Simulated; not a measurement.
# K2S6Ge, r2SCAN: a self-consistent calculation at fixed positions

Program: an electronic-structure code (development build), plane waves with its own PAW datasets. The cell is a known structure type with other elements put in, then strained and with its atoms displaced. It was generated, and needn't be a real material.

## Input

Lengths are in Å, energies in eV and positions fractional. Keys for the starting density, mixing and convergence are left out.

```yaml
crystal:
  lattice:
    - [6.142396, 0.142043, -0.078468]
    - [-2.948185, 5.496439, 0.062653]
    - [-0.064581, 0.022256, 5.439254]
  atoms:
    - { symbol: K, position: [0.331314, 0.632483, 0.730395] }
    - { symbol: K, position: [0.651972, 0.34301, 0.298295] }
    - { symbol: S, position: [0.148451, 0.838577, 0.200714] }
    - { symbol: S, position: [0.151953, 0.266744, 0.231807] }
    - { symbol: S, position: [0.725646, 0.869282, 0.218996] }
    - { symbol: S, position: [0.838187, 0.125645, 0.77839] }
    - { symbol: S, position: [0.269404, 0.129426, 0.779512] }
    - { symbol: S, position: [0.87436, 0.690308, 0.793315] }
    - { symbol: Ge, position: [0.008217, 0.037963, 0.993573] }
kpoints:
  mp_grid: { grid: [4, 3, 4], shift: [0.5, 0.0, 0.5] }
magnetization:
  spin_polarized: false
scf:
  occupations: { method: fermi_dirac }
  lower_state_search: "off"
hamiltonian:
  pseudopotentials: { kind: paw }
  xc: r2scan
basis:
  ecutwfc: 500
```

## Result

- Free energy: -12813.4038 eV per cell, -1423.7115 eV per atom (its zero depends on the PAW datasets)
- Energy extrapolated to zero smearing: -12813.2945 eV per cell
- Valence electrons: 68
- k-points at the start of the run: 24
- Spin: not polarised

Electrons near each atom are the smooth valence density's integral over a sphere (radii in Å: K 1.40, S 1.32, Ge 1.40). The spheres may overlap, only waves up to 11 Å⁻¹ are summed, and the values aren't ionic charges.

| Atom | Electrons |
|---|---|
| K 1 | 7.87 |
| K 2 | 7.88 |
| S 3 | 5.32 |
| S 4 | 5.78 |
| S 5 | 5.47 |
| S 6 | 5.87 |
| S 7 | 5.70 |
| S 8 | 5.23 |
| Ge 9 | 16.36 |

Long-wave Fourier components of the smooth valence density, as its integral over the cell times exp(-iG·r), in electrons:

| h k l | d, Å | Re | Im |
|---|---|---|---|
| 0 1 0 | 5.563 | 13.0 | -3.27 |
| 1 0 0 | 5.479 | 14.5 | -1.30 |
| 0 0 1 | 5.438 | 15.0 | 0.82 |
| 1 -1 0 | 5.273 | 15.4 | 1.53 |
| 0 1 1 | 3.906 | 8.36 | -1.21 |
| 1 0 -1 | 3.894 | 8.19 | -2.55 |
| 0 1 -1 | 3.871 | 19.1 | -0.09 |
| 1 -1 -1 | 3.835 | 19.4 | 2.28 |
| 1 0 1 | 3.826 | 19.8 | -0.18 |
| 1 -1 1 | 3.738 | 5.78 | 1.83 |
| 1 1 0 | 3.240 | 15.9 | -1.01 |
| 1 -2 0 | 3.112 | 14.5 | 5.91 |
| 2 -1 0 | 3.068 | 15.0 | 0.04 |
| 1 1 -1 | 2.789 | 7.04 | -3.26 |

This state isn't known to be the ground state.
